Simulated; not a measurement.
# Mn3O8Ca2, a composed functional: a self-consistent calculation at fixed positions

Program: an electronic-structure code (development build), plane waves with its own PAW datasets. The cell matches entry 2106826 of the Crystallography Open Database, at 1.017 times its volume per atom.

## Input

Lengths are in Å, energies in eV and positions fractional. Keys for the starting density, mixing and convergence are left out.

```yaml
crystal:
  lattice:
    - [5.53798499, 2.94196025, 0.0]
    - [5.53798499, -2.94196025, 0.0]
    - [1.67774698, 0.0, -4.67804362]
  atoms:
    - { symbol: Mn, position: [0.25914, 0.74086, 0.0] }
    - { symbol: Mn, position: [0.74086, 0.25914, 0.0] }
    - { symbol: O, position: [0.60385, 0.60385, 0.03742] }
    - { symbol: O, position: [0.39615, 0.39615, 0.96258] }
    - { symbol: Ca, position: [0.72442, 0.72442, 0.33407] }
    - { symbol: Ca, position: [0.27558, 0.27558, 0.66593] }
    - { symbol: Mn, position: [0.0, 0.0, 0.5] }
    - { symbol: O, position: [0.32217, 0.87901, 0.60829] }
    - { symbol: O, position: [0.12099, 0.67783, 0.39171] }
    - { symbol: O, position: [0.67783, 0.12099, 0.39171] }
    - { symbol: O, position: [0.87901, 0.32217, 0.60829] }
    - { symbol: O, position: [0.09726, 0.09726, 0.09798] }
    - { symbol: O, position: [0.90274, 0.90274, 0.90202] }
kpoints:
  mp_grid: { grid: [4, 4, 4], shift: [0.5, 0.5, 0.0] }
magnetization:
  spin_polarized: false
scf:
  occupations: { method: cold, width: 0.1765 }
  lower_state_search: "off"
hamiltonian:
  pseudopotentials: { kind: paw }
  xc: { exchange: rpbe, correlation: lyp }
basis:
  ecutwfc: 420
```

## Result

- Free energy: -19922.3461 eV per cell, -1532.4882 eV per atom (its zero depends on the PAW datasets)
- Energy extrapolated to zero smearing: -19922.3415 eV per cell
- Valence electrons: 113
- k-points at the start of the run: 22
- Spin: not polarised

Electrons near each atom are the smooth valence density's integral over a sphere (radii in Å: Mn 1.40, O 0.95, Ca 1.40). The spheres may overlap, only waves up to 11 Å⁻¹ are summed, and the values aren't ionic charges.

| Atom | Electrons |
|---|---|
| Mn 1 | 15.72 |
| Mn 2 | 15.72 |
| O 3 | 5.68 |
| O 4 | 5.68 |
| Ca 5 | 8.62 |
| Ca 6 | 8.62 |
| Mn 7 | 15.82 |
| O 8 | 5.72 |
| O 9 | 5.72 |
| O 10 | 5.72 |
| O 11 | 5.72 |
| O 12 | 5.70 |
| O 13 | 5.70 |

Long-wave Fourier components of the smooth valence density, as its integral over the cell times exp(-iG·r), in electrons:

| h k l | d, Å | Re | Im |
|---|---|---|---|
| 1 1 0 | 5.213 | 37.1 | 0.00 |
| 1 0 0 | 5.124 | 12.2 | 0.00 |
| 0 1 0 | 5.124 | 12.2 | 0.00 |
| 0 0 1 | 4.678 | 7.34 | 0.00 |
| 1 1 1 | 4.271 | 20.3 | 0.00 |
| 0 1 1 | 3.781 | -4.25 | 0.00 |
| 1 0 1 | 3.781 | -4.25 | 0.00 |
| 0 1 -1 | 3.200 | -23.6 | 0.00 |
| 1 0 -1 | 3.200 | -23.6 | 0.00 |
| 1 1 -1 | 3.013 | 15.4 | 0.00 |
| 2 1 0 | 2.992 | 14.2 | 0.00 |
| 1 2 0 | 2.992 | 14.2 | 0.00 |
| 1 -1 0 | 2.942 | 2.27 | 0.00 |
| 2 1 1 | 2.938 | -21.4 | 0.00 |

This state isn't known to be the ground state.
